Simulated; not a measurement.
# CsHgNa3, r2SCAN0: a self-consistent calculation at fixed positions

Program: an electronic-structure code (development build), plane waves with its own PAW datasets. The cell is a known structure type with other elements put in, at an estimated volume. It was generated, and needn't be a real material.

## Input

Lengths are in Å, energies in eV and positions fractional. Keys for the starting density, mixing and convergence are left out.

```yaml
crystal:
  lattice:
    - [5.321171, 0.0, 0.0]
    - [0.0, 5.321171, 0.0]
    - [0.0, 0.0, 5.321171]
  atoms:
    - { symbol: Cs, position: [0.0, 0.0, 0.0] }
    - { symbol: Hg, position: [0.5, 0.5, 0.5] }
    - { symbol: Na, position: [0.0, 0.5, 0.5] }
    - { symbol: Na, position: [0.5, 0.0, 0.5] }
    - { symbol: Na, position: [0.5, 0.5, 0.0] }
kpoints:
  mp_grid: { grid: [2, 2, 2], shift: [0, 0, 0] }
magnetization:
  spin_polarized: false
scf:
  occupations: { method: gaussian, width: 0.1868 }
hamiltonian:
  pseudopotentials: { kind: paw }
  xc: r2scan0
basis:
  ecutwfc: 500
```

## Result

The hybrid ran on the mesh above. Its free energy and density were then corrected to a 4×4×4 mesh, by adding the change that an r2SCAN run showed between the two meshes.

- Free energy: -23975.2578 eV per cell, -4795.0516 eV per atom (its zero depends on the PAW datasets)
- Valence electrons: 56
- k-points at the start of the run: 4
- Spin: not polarised

Electrons near each atom are the smooth valence density's integral over a sphere (radii in Å: Cs 1.40, Hg 1.40, Na 1.40). The spheres may overlap, only waves up to 11 Å⁻¹ are summed, and the values aren't ionic charges.

| Atom | Electrons |
|---|---|
| Cs 1 | 6.69 |
| Hg 2 | 18.73 |
| Na 3 | 8.45 |
| Na 4 | 8.45 |
| Na 5 | 8.45 |

Long-wave Fourier components of the smooth valence density, as its integral over the cell times exp(-iG·r), in electrons:

| h k l | d, Å | Re | Im |
|---|---|---|---|
| 0 0 1 | 5.321 | -19.0 | 0.00 |
| 0 1 0 | 5.321 | -19.0 | 0.00 |
| 1 0 0 | 5.321 | -19.0 | 0.00 |
| 0 1 1 | 3.763 | 11.8 | 0.00 |
| 0 1 -1 | 3.763 | 11.8 | 0.00 |
| 1 0 1 | 3.763 | 11.8 | 0.00 |
| 1 0 -1 | 3.763 | 11.8 | 0.00 |
| 1 1 0 | 3.763 | 11.8 | 0.00 |
| 1 -1 0 | 3.763 | 11.8 | 0.00 |
| 1 1 1 | 3.072 | 10.5 | 0.00 |
| 1 1 -1 | 3.072 | 10.5 | 0.00 |
| 1 -1 1 | 3.072 | 10.5 | 0.00 |
| 1 -1 -1 | 3.072 | 10.5 | 0.00 |
| 0 0 2 | 2.661 | 32.2 | 0.00 |

This state isn't known to be the ground state.
